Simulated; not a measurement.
# GeRbI3, LDA: a self-consistent calculation at fixed positions

Program: an electronic-structure code (development build), plane waves with its own PAW datasets. The cell is strained, with displaced atoms. It was generated, and needn't be a real material.

## Input

Lengths are in Å, energies in eV and positions fractional. Keys for the starting density, mixing and convergence are left out.

```yaml
crystal:
  lattice:
    - [5.822341, -0.016171, -0.014639]
    - [-0.016171, 5.80406, 0.017253]
    - [-0.014639, 0.017253, 5.777704]
  atoms:
    - { symbol: Ge, position: [0.050219, 0.043138, 0.025382] }
    - { symbol: Rb, position: [0.508908, 0.524949, 0.542706] }
    - { symbol: I, position: [0.516445, 0.00505, 0.95371] }
    - { symbol: I, position: [0.984491, 0.415828, 0.95789] }
    - { symbol: I, position: [0.118115, 0.059017, 0.504084] }
kpoints:
  mp_grid: { grid: [3, 3, 3], shift: [0.5, 0.5, 0.0] }
magnetization:
  spin_polarized: false
scf:
  occupations: { method: fermi_dirac }
  lower_state_search: "off"
hamiltonian:
  pseudopotentials: { kind: paw }
  xc: lda
basis:
  ecutwfc: 420
```

## Result

- Free energy: -29456.2360 eV per cell, -5891.2472 eV per atom (its zero depends on the PAW datasets)
- Energy extrapolated to zero smearing: -29456.2355 eV per cell
- Valence electrons: 74
- k-points at the start of the run: 14
- Spin: not polarised

Electrons near each atom are the smooth valence density's integral over a sphere (radii in Å: Ge 1.40, Rb 1.40, I 1.40). The spheres may overlap, only waves up to 11 Å⁻¹ are summed, and the values aren't ionic charges.

| Atom | Electrons |
|---|---|
| Ge 1 | 13.06 |
| Rb 2 | 7.43 |
| I 3 | 15.14 |
| I 4 | 15.32 |
| I 5 | 15.14 |

Long-wave Fourier components of the smooth valence density, as the integral over the cell of the density times exp(-iG·r), in electrons:

| h k l | d, Å | Re | Im |
|---|---|---|---|
| 1 0 0 | 5.822 | 15.5 | -10.4 |
| 0 1 0 | 5.804 | 20.7 | -15.2 |
| 0 0 1 | 5.778 | 18.9 | 8.22 |
| 1 -1 0 | 4.122 | 4.40 | 1.67 |
| 1 0 -1 | 4.111 | 7.76 | 10.6 |
| 0 1 1 | 4.107 | 6.97 | -7.80 |
| 1 1 0 | 4.099 | -2.33 | -24.3 |
| 1 0 1 | 4.091 | 5.54 | 3.96 |
| 0 1 -1 | 4.082 | 4.55 | -3.52 |
| 1 -1 -1 | 3.368 | -23.6 | 14.2 |
| 1 1 1 | 3.344 | -19.1 | -4.94 |
| 1 -1 1 | 3.343 | -26.6 | 2.41 |
| 1 1 -1 | 3.342 | -20.9 | 5.96 |
| 2 0 0 | 2.911 | 31.9 | -15.9 |

This state isn't known to be the ground state.
